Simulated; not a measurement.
# Sn3Rh3Ho3, PBE: a self-consistent calculation at fixed positions

Program: an electronic-structure code (development build), plane waves with its own PAW datasets. The cell matches entry 7222596 of the Crystallography Open Database, at 1.005 times its volume per atom.

## Input

Lengths are in Å, energies in eV and positions fractional. Keys for the starting density, mixing and convergence are left out.

```yaml
crystal:
  lattice:
    - [3.778447, 6.54446, 0.0]
    - [-3.778447, 6.54446, 0.0]
    - [0.0, 0.0, 3.776945]
  atoms:
    - { symbol: Sn, position: [0.73784, 0.26216, 0.5] }
    - { symbol: Sn, position: [0.26216, 0.0, 0.5] }
    - { symbol: Sn, position: [0.0, 0.73784, 0.5] }
    - { symbol: Rh, position: [0.0, 0.0, 0.0] }
    - { symbol: Ho, position: [0.40395, 0.59605, 0.0] }
    - { symbol: Ho, position: [0.59605, 0.0, 0.0] }
    - { symbol: Ho, position: [0.0, 0.40395, 0.0] }
    - { symbol: Rh, position: [0.3333, 0.3334, 0.5] }
    - { symbol: Rh, position: [0.6667, 0.6666, 0.5] }
kpoints:
  mp_grid: { grid: [3, 3, 5], shift: [0.0, 0.0, 0.5] }
magnetization:
  spin_polarized: false
scf:
  occupations: { method: fermi_dirac }
  lower_state_search: "off"
hamiltonian:
  pseudopotentials: { kind: paw }
  xc: pbe
basis:
  ecutwfc: 420
```

## Result

- Free energy: -71239.3622 eV per cell, -7915.4847 eV per atom (its zero depends on the PAW datasets)
- Energy extrapolated to zero smearing: -71238.3389 eV per cell
- Valence electrons: 156
- k-points at the start of the run: 12
- Spin: not polarised

Electrons near each atom are the smooth valence density's integral over a sphere (radii in Å: Sn 1.40, Rh 1.40, Ho 1.40). The spheres may overlap, only waves up to 11 Å⁻¹ are summed, and the values aren't ionic charges.

| Atom | Electrons |
|---|---|
| Sn 1 | 12.40 |
| Sn 2 | 12.40 |
| Sn 3 | 12.40 |
| Rh 4 | 16.41 |
| Ho 5 | 19.02 |
| Ho 6 | 19.02 |
| Ho 7 | 19.02 |
| Rh 8 | 16.28 |
| Rh 9 | 16.28 |

Long-wave Fourier components of the smooth valence density, as its integral over the cell times exp(-iG·r), in electrons:

| h k l | d, Å | Re | Im |
|---|---|---|---|
| 0 1 0 | 6.545 | -1.80 | 0.00 |
| 1 0 0 | 6.545 | -1.79 | 0.00 |
| 1 1 0 | 6.545 | -1.79 | 0.00 |
| 1 -1 0 | 3.778 | 6.78 | 11.4 |
| 1 2 0 | 3.778 | 6.78 | 11.4 |
| 2 1 0 | 3.778 | 6.78 | -11.4 |
| 0 0 1 | 3.777 | 4.90 | 0.00 |
| 0 2 0 | 3.272 | 16.0 | 0.00 |
| 2 0 0 | 3.272 | 16.0 | 0.00 |
| 2 2 0 | 3.272 | 16.0 | 0.00 |
| 0 1 1 | 3.271 | 6.39 | 0.00 |
| 0 1 -1 | 3.271 | 6.39 | 0.00 |
| 1 0 1 | 3.271 | 6.38 | 0.00 |
| 1 0 -1 | 3.271 | 6.38 | 0.00 |

This state isn't known to be the ground state.
